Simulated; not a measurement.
# Al2N2, PBE: a self-consistent calculation at fixed positions

Program: an electronic-structure code (development build), plane waves with its own PAW datasets. The cell is a known structure type with other elements put in, at an estimated volume. It was generated, and needn't be a real material.

## Input

Lengths are in Å, energies in eV and positions fractional. Keys for the starting density, mixing and convergence are left out.

```yaml
crystal:
  lattice:
    - [3.071273, 0.0, 0.0]
    - [-1.535636, 2.659802, 0.0]
    - [0.0, 0.0, 4.987497]
  atoms:
    - { symbol: Al, position: [0.33333, 0.66667, 0.0] }
    - { symbol: Al, position: [0.66666, 0.33333, 0.5] }
    - { symbol: "N", position: [0.33333, 0.66667, 0.3775] }
    - { symbol: "N", position: [0.66666, 0.33333, 0.8775] }
kpoints:
  mp_grid: { grid: [7, 7, 4], shift: [0.0, 0.0, 0.0] }
magnetization:
  spin_polarized: false
scf:
  occupations: { method: fermi_dirac }
  lower_state_search: "off"
hamiltonian:
  pseudopotentials: { kind: paw }
  xc: pbe
basis:
  ecutwfc: 420
```

## Result

- Free energy: -1848.4494 eV per cell, -462.1124 eV per atom (its zero depends on the PAW datasets)
- Energy extrapolated to zero smearing: -1848.4494 eV per cell
- Valence electrons: 16
- k-points at the start of the run: 24
- Spin: not polarised

Electrons near each atom are the smooth valence density's integral over a sphere (radii in Å: Al 1.40, N 1.02). The spheres may overlap, only waves up to 11 Å⁻¹ are summed, and the values aren't ionic charges.

| Atom | Electrons |
|---|---|
| Al 1 | 3.58 |
| Al 2 | 3.58 |
| N 3 | 5.21 |
| N 4 | 5.21 |

Long-wave Fourier components of the smooth valence density, as its integral over the cell times exp(-iG·r), in electrons:

| h k l | d, Å | Re | Im |
|---|---|---|---|
| 0 1 0 | 2.660 | -3.53 | 0.00 |
| 1 -1 0 | 2.660 | -3.53 | 0.00 |
| 1 0 0 | 2.660 | -3.53 | 0.00 |
| 0 0 2 | 2.494 | 0.52 | 6.07 |
| 0 1 1 | 2.347 | 3.36 | -3.31 |
| 0 1 -1 | 2.347 | -3.36 | -3.31 |
| 1 -1 1 | 2.347 | 3.36 | -3.31 |
| 1 -1 -1 | 2.347 | -3.36 | -3.31 |
| 1 0 1 | 2.347 | -3.36 | 3.31 |
| 1 0 -1 | 2.347 | 3.36 | 3.31 |
| 0 1 2 | 1.819 | 0.02 | -1.71 |
| 0 1 -2 | 1.819 | 0.02 | 1.71 |
| 1 0 2 | 1.819 | 0.02 | -1.71 |
| 1 0 -2 | 1.819 | 0.02 | 1.71 |

This state isn't known to be the ground state.
